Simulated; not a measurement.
# Sc, a composed functional: a self-consistent calculation at fixed positions

Program: an electronic-structure code (development build), plane waves with its own PAW datasets. The cell is a known structure type with other elements put in, at an estimated volume. It was generated, and needn't be a real material.

## Input

Lengths are in Å, energies in eV and positions fractional. Keys for the starting density, mixing and convergence are left out.

```yaml
crystal:
  lattice:
    - [-1.654976, 1.654976, 1.654976]
    - [1.654976, -1.654976, 1.654976]
    - [1.654976, 1.654976, -1.654976]
  atoms:
    - { symbol: Sc, position: [0.0, 0.0, 0.0] }
kpoints:
  mp_grid: { grid: [8, 8, 8], shift: [0.5, 0.5, 0.5] }
magnetization:
  spin_polarized: false
scf:
  occupations: { method: fermi_dirac }
  lower_state_search: "off"
hamiltonian:
  pseudopotentials: { kind: paw }
  xc: { exchange: pbe, correlation: lda }
basis:
  ecutwfc: 420
```

## Result

- Free energy: -2157.2387 eV per cell, -2157.2387 eV per atom (its zero depends on the PAW datasets)
- Energy extrapolated to zero smearing: -2157.2068 eV per cell
- Valence electrons: 11
- k-points at the start of the run: 26
- Spin: not polarised

Electrons near each atom are the smooth valence density's integral over a sphere (radii in Å: Sc 1.40). The spheres may overlap, only waves up to 11 Å⁻¹ are summed, and the values aren't ionic charges.

| Atom | Electrons |
|---|---|
| Sc 1 | 9.94 |

Long-wave Fourier components of the smooth valence density, as its integral over the cell times exp(-iG·r), in electrons:

| h k l | d, Å | Re | Im |
|---|---|---|---|
| 0 0 1 | 2.341 | 5.00 | 0.00 |
| 0 1 0 | 2.341 | 5.00 | 0.00 |
| 0 1 -1 | 2.341 | 5.00 | 0.00 |
| 1 0 0 | 2.341 | 5.00 | 0.00 |
| 1 0 -1 | 2.341 | 5.00 | 0.00 |
| 1 -1 0 | 2.341 | 5.00 | 0.00 |
| 1 1 -1 | 1.655 | 3.09 | 0.00 |
| 1 -1 1 | 1.655 | 3.09 | 0.00 |
| 1 -1 -1 | 1.655 | 3.09 | 0.00 |
| 0 1 1 | 1.351 | 1.79 | 0.00 |
| 0 1 -2 | 1.351 | 1.79 | 0.00 |
| 0 2 -1 | 1.351 | 1.79 | 0.00 |
| 1 0 1 | 1.351 | 1.79 | 0.00 |
| 1 0 -2 | 1.351 | 1.79 | 0.00 |

This state isn't known to be the ground state.
